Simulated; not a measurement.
# Ba2P2Cl2, PBE: a self-consistent calculation at fixed positions

Program: an electronic-structure code (development build), plane waves with its own PAW datasets. The cell is a known structure type with other elements put in, at an estimated volume. It was generated, and needn't be a real material.

## Input

Lengths are in Å, energies in eV and positions fractional. Keys for the starting density, mixing and convergence are left out.

```yaml
crystal:
  lattice:
    - [4.607644, 0.0, 0.0]
    - [0.0, 4.607644, 0.0]
    - [0.0, 0.0, 7.605475]
  atoms:
    - { symbol: Ba, position: [0.25, 0.25, 0.1911] }
    - { symbol: Ba, position: [0.75, 0.75, 0.8089] }
    - { symbol: P, position: [0.25, 0.25, 0.6497] }
    - { symbol: P, position: [0.75, 0.75, 0.3503] }
    - { symbol: Cl, position: [0.75, 0.25, 0.0] }
    - { symbol: Cl, position: [0.25, 0.75, 0.0] }
kpoints:
  mp_grid: { grid: [4, 4, 3], shift: [0.5, 0.5, 0.0] }
magnetization:
  spin_polarized: false
scf:
  occupations: { method: fermi_dirac, width: 0.0257 }
  lower_state_search: "off"
hamiltonian:
  pseudopotentials: { kind: paw }
  xc: pbe
basis:
  ecutwfc: 420
```

## Result

- Free energy: -15572.2503 eV per cell, -2595.3751 eV per atom (its zero depends on the PAW datasets)
- Energy extrapolated to zero smearing: -15572.2446 eV per cell
- Valence electrons: 44
- k-points at the start of the run: 6
- Spin: not polarised

Electrons near each atom are the smooth valence density's integral over a sphere (radii in Å: Ba 1.40, P 1.39, Cl 1.28). The spheres may overlap, only waves up to 11 Å⁻¹ are summed, and the values aren't ionic charges.

| Atom | Electrons |
|---|---|
| Ba 1 | 7.52 |
| Ba 2 | 7.52 |
| P 3 | 3.96 |
| P 4 | 3.96 |
| Cl 5 | 6.43 |
| Cl 6 | 6.43 |

Long-wave Fourier components of the smooth valence density, as its integral over the cell times exp(-iG·r), in electrons:

| h k l | d, Å | Re | Im |
|---|---|---|---|
| 0 0 1 | 7.606 | 13.3 | 0.00 |
| 0 1 1 | 3.941 | -5.14 | 0.00 |
| 0 1 -1 | 3.941 | 5.14 | 0.00 |
| 1 0 1 | 3.941 | -5.14 | 0.00 |
| 1 0 -1 | 3.941 | 5.14 | 0.00 |
| 0 0 2 | 3.803 | 0.44 | 0.00 |
| 1 1 0 | 3.258 | -4.06 | 0.00 |
| 1 -1 0 | 3.258 | 4.06 | 0.00 |
| 1 1 1 | 2.995 | 6.52 | 0.00 |
| 1 1 -1 | 2.995 | 6.52 | 0.00 |
| 1 -1 1 | 2.995 | -6.52 | 0.00 |
| 1 -1 -1 | 2.995 | -6.52 | 0.00 |
| 0 1 2 | 2.933 | -7.56 | 0.00 |
| 0 1 -2 | 2.933 | 7.56 | 0.00 |

This state isn't known to be the ground state.
